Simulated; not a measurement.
# Cs2Hg2F6, r2SCAN: a self-consistent calculation at fixed positions

Program: an electronic-structure code (development build), plane waves with its own PAW datasets. The cell is strained, with displaced atoms. It was generated, and needn't be a real material.

## Input

Lengths are in Å, energies in eV and positions fractional. Keys for the starting density, mixing and convergence are left out.

```yaml
crystal:
  lattice:
    - [9.243854, -0.00485, 0.023649]
    - [-0.002425, 4.576316, 0.001896]
    - [0.011824, 0.001896, 4.555278]
  atoms:
    - { symbol: Cs, position: [0.993809, 0.00026, 0.965464] }
    - { symbol: Cs, position: [0.49815, 0.014962, 0.973597] }
    - { symbol: Hg, position: [0.245446, 0.478607, 0.492135] }
    - { symbol: Hg, position: [0.744176, 0.51753, 0.492416] }
    - { symbol: F, position: [0.004571, 0.515137, 0.486965] }
    - { symbol: F, position: [0.508293, 0.507431, 0.499407] }
    - { symbol: F, position: [0.253433, 0.030543, 0.518216] }
    - { symbol: F, position: [0.749411, 0.99578, 0.504099] }
    - { symbol: F, position: [0.239496, 0.504416, 0.997076] }
    - { symbol: F, position: [0.752062, 0.512689, 0.98758] }
kpoints:
  mp_grid: { grid: [2, 4, 4], shift: [0.0, 0.5, 0.0] }
magnetization:
  spin_polarized: false
scf:
  occupations: { method: fermi_dirac }
  lower_state_search: "off"
hamiltonian:
  pseudopotentials: { kind: paw }
  xc: r2scan
basis:
  ecutwfc: 500
```

## Result

- Free energy: -43890.2714 eV per cell, -4389.0271 eV per atom (its zero depends on the PAW datasets)
- Energy extrapolated to zero smearing: -43890.2713 eV per cell
- Valence electrons: 100
- k-points at the start of the run: 16
- Spin: not polarised

Electrons near each atom are the smooth valence density's integral over a sphere (radii in Å: Cs 1.40, Hg 1.40, F 0.96). The spheres may overlap, only waves up to 11 Å⁻¹ are summed, and the values aren't ionic charges.

| Atom | Electrons |
|---|---|
| Cs 1 | 6.69 |
| Cs 2 | 6.68 |
| Hg 3 | 18.46 |
| Hg 4 | 18.41 |
| F 5 | 6.69 |
| F 6 | 6.70 |
| F 7 | 6.72 |
| F 8 | 6.70 |
| F 9 | 6.69 |
| F 10 | 6.70 |

Long-wave Fourier components of the smooth valence density, as the integral over the cell of the density times exp(-iG·r), in electrons:

| h k l | d, Å | Re | Im |
|---|---|---|---|
| 1 0 0 | 9.244 | 0.24 | 0.40 |
| 2 0 0 | 4.622 | -33.8 | -3.01 |
| 0 1 0 | 4.576 | -33.8 | -0.34 |
| 0 0 1 | 4.555 | -34.0 | 1.47 |
| 1 -1 0 | 4.103 | 4.87 | -0.60 |
| 1 1 0 | 4.099 | -5.86 | 0.74 |
| 1 0 1 | 4.094 | 0.86 | -0.32 |
| 1 0 -1 | 4.078 | 0.63 | 0.17 |
| 2 -1 0 | 3.254 | 21.6 | 2.67 |
| 2 0 1 | 3.253 | 21.6 | 2.92 |
| 2 1 0 | 3.250 | 21.9 | 4.92 |
| 2 0 -1 | 3.236 | 21.9 | 1.42 |
| 0 1 1 | 3.230 | 21.7 | 4.03 |
| 0 1 -1 | 3.227 | 21.4 | -2.57 |

This state isn't known to be the ground state.
